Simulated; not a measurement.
# P2Sr2Ag2, a composed functional: a self-consistent calculation at fixed positions

Program: an electronic-structure code (development build), plane waves with its own PAW datasets. The cell is strained, with displaced atoms. It was generated, and needn't be a real material.

## Input

Lengths are in Å, energies in eV and positions fractional. Keys for the starting density, mixing and convergence are left out.

```yaml
crystal:
  lattice:
    - [4.393347, 0.006975, -0.098054]
    - [-2.190633, 3.84213, 0.104362]
    - [-0.183031, 0.119269, 8.501631]
  atoms:
    - { symbol: P, position: [0.321754, 0.684902, 0.270175] }
    - { symbol: P, position: [0.661293, 0.310664, 0.750385] }
    - { symbol: Sr, position: [0.997338, 0.987482, 0.019784] }
    - { symbol: Sr, position: [0.93829, 0.933687, 0.509209] }
    - { symbol: Ag, position: [0.304258, 0.637103, 0.757227] }
    - { symbol: Ag, position: [0.663861, 0.348157, 0.252382] }
kpoints:
  mp_grid: { grid: [5, 5, 2], shift: [0.0, 0.0, 0.5] }
magnetization:
  spin_polarized: false
scf:
  occupations: { method: fermi_dirac }
  lower_state_search: "off"
hamiltonian:
  pseudopotentials: { kind: paw }
  xc: { exchange: { pbe: 0.9, slater: 0.1 }, correlation: lda }
basis:
  ecutwfc: 420
```

## Result

- Free energy: -23934.0548 eV per cell, -3989.0091 eV per atom (its zero depends on the PAW datasets)
- Energy extrapolated to zero smearing: -23934.0488 eV per cell
- Valence electrons: 68
- k-points at the start of the run: 25
- Spin: not polarised

Electrons near each atom are the smooth valence density's integral over a sphere (radii in Å: P 1.39, Sr 1.40, Ag 1.40). The spheres may overlap, only waves up to 11 Å⁻¹ are summed, and the values aren't ionic charges.

| Atom | Electrons |
|---|---|
| P 1 | 4.58 |
| P 2 | 4.56 |
| Sr 3 | 8.03 |
| Sr 4 | 8.05 |
| Ag 5 | 18.22 |
| Ag 6 | 18.23 |

Long-wave Fourier components of the smooth valence density, as the integral over the cell of the density times exp(-iG·r), in electrons:

| h k l | d, Å | Re | Im |
|---|---|---|---|
| 0 0 1 | 8.493 | -0.08 | -0.54 |
| 0 0 2 | 4.246 | -24.2 | 0.32 |
| 0 1 0 | 3.844 | -8.90 | 2.04 |
| 1 0 0 | 3.819 | -3.80 | 0.95 |
| 1 -1 0 | 3.806 | -4.89 | -1.39 |
| 1 -1 -1 | 3.543 | 21.0 | 1.88 |
| 0 1 1 | 3.541 | -17.2 | -2.82 |
| 1 0 -1 | 3.515 | -20.3 | -4.38 |
| 0 1 -1 | 3.465 | 17.6 | -0.09 |
| 1 0 1 | 3.452 | 21.0 | -0.54 |
| 1 -1 1 | 3.407 | -20.9 | -1.21 |
| 1 -1 -2 | 2.911 | 23.0 | 2.97 |
| 0 1 2 | 2.891 | 24.1 | 0.24 |
| 1 0 -2 | 2.874 | 19.0 | 5.08 |

This state isn't known to be the ground state.
